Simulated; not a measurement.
# Sm2Sb2, PBE +U: a self-consistent calculation at fixed positions

Program: an electronic-structure code (development build), plane waves with its own PAW datasets. The cell is a known structure type with other elements put in, at an estimated volume. It was generated, and needn't be a real material.

## Input

Lengths are in Å, energies in eV and positions fractional. Keys for the starting density, mixing and convergence are left out.

```yaml
crystal:
  lattice:
    - [6.20323299, 3.1016165, 3.1016165]
    - [3.1016165, 6.20323299, 3.1016165]
    - [3.1016165, 3.1016165, 6.20323299]
  atoms:
    - { symbol: Sm, position: [0.0, 0.0, 0.0], spin: 5.0 }
    - { symbol: Sm, position: [0.5, 0.5, 0.5], spin: -5.0 }
    - { symbol: Sb, position: [0.25, 0.25, 0.25] }
    - { symbol: Sb, position: [0.75, 0.75, 0.75] }
kpoints:
  mp_grid: { grid: [5, 5, 5], shift: [0.0, 0.0, 0.0] }
magnetization:
  spin_polarized: true
scf:
  occupations: { method: fermi_dirac, width: 0.0327 }
hamiltonian:
  pseudopotentials: { kind: paw }
  xc: pbe
  hubbard:
    projectors: all-electron-ortho-atomic
    sites: [{ species: Sm, l: f, u_eff: 2.99 }]
basis:
  ecutwfc: 420
```

## Result

- Free energy: -29460.5222 eV per cell, -7365.1306 eV per atom (its zero depends on the PAW datasets)
- Energy extrapolated to zero smearing: -29460.5087 eV per cell
- Valence electrons: 62
- k-points at the start of the run: 63 (the crystal's symmetry wasn't imposed)
- Spin: collinear
- Total spin moment of the cell: about 0.0 μB

Electrons near each atom are the smooth valence density's integral over a sphere (radii in Å: Sm 1.40, Sb 1.40). The spheres may overlap, only waves up to 11 Å⁻¹ are summed, and the values aren't ionic charges. The spin moments are the program's own, from other spheres that don't overlap.

| Atom | Electrons | Spin moment, μB |
|---|---|---|
| Sm 1 | 13.74 | 5.49 |
| Sm 2 | 13.75 | -5.49 |
| Sb 3 | 13.30 | 0.00 |
| Sb 4 | 13.30 | 0.00 |

Long-wave Fourier components of the smooth valence density, as its integral over the cell times exp(-iG·r), in electrons:

| h k l | d, Å | Re | Im |
|---|---|---|---|
| 2 2 2 | 3.581 | -0.21 | 0.00 |
| 0 1 1 | 3.581 | -0.21 | 0.00 |
| 1 0 1 | 3.581 | -0.21 | 0.00 |
| 1 1 0 | 3.581 | -0.21 | 0.00 |
| 1 2 1 | 3.102 | 36.2 | 0.00 |
| 1 1 2 | 3.102 | 36.2 | 0.00 |
| 2 1 1 | 3.102 | 36.2 | 0.00 |
| 2 3 3 | 2.193 | 24.9 | 0.00 |
| 3 2 3 | 2.193 | 24.9 | 0.00 |
| 3 3 2 | 2.193 | 24.9 | 0.00 |
| 0 1 -1 | 2.193 | 24.9 | 0.00 |
| 1 0 -1 | 2.193 | 24.9 | 0.00 |
| 1 -1 0 | 2.193 | 24.9 | 0.00 |
| 3 3 4 | 1.870 | -1.49 | 0.00 |

A later search on this cell and these settings reached a lower state, so the state above isn't the ground state. An open f shell has many self-consistent states, and a run often ends in a higher one.
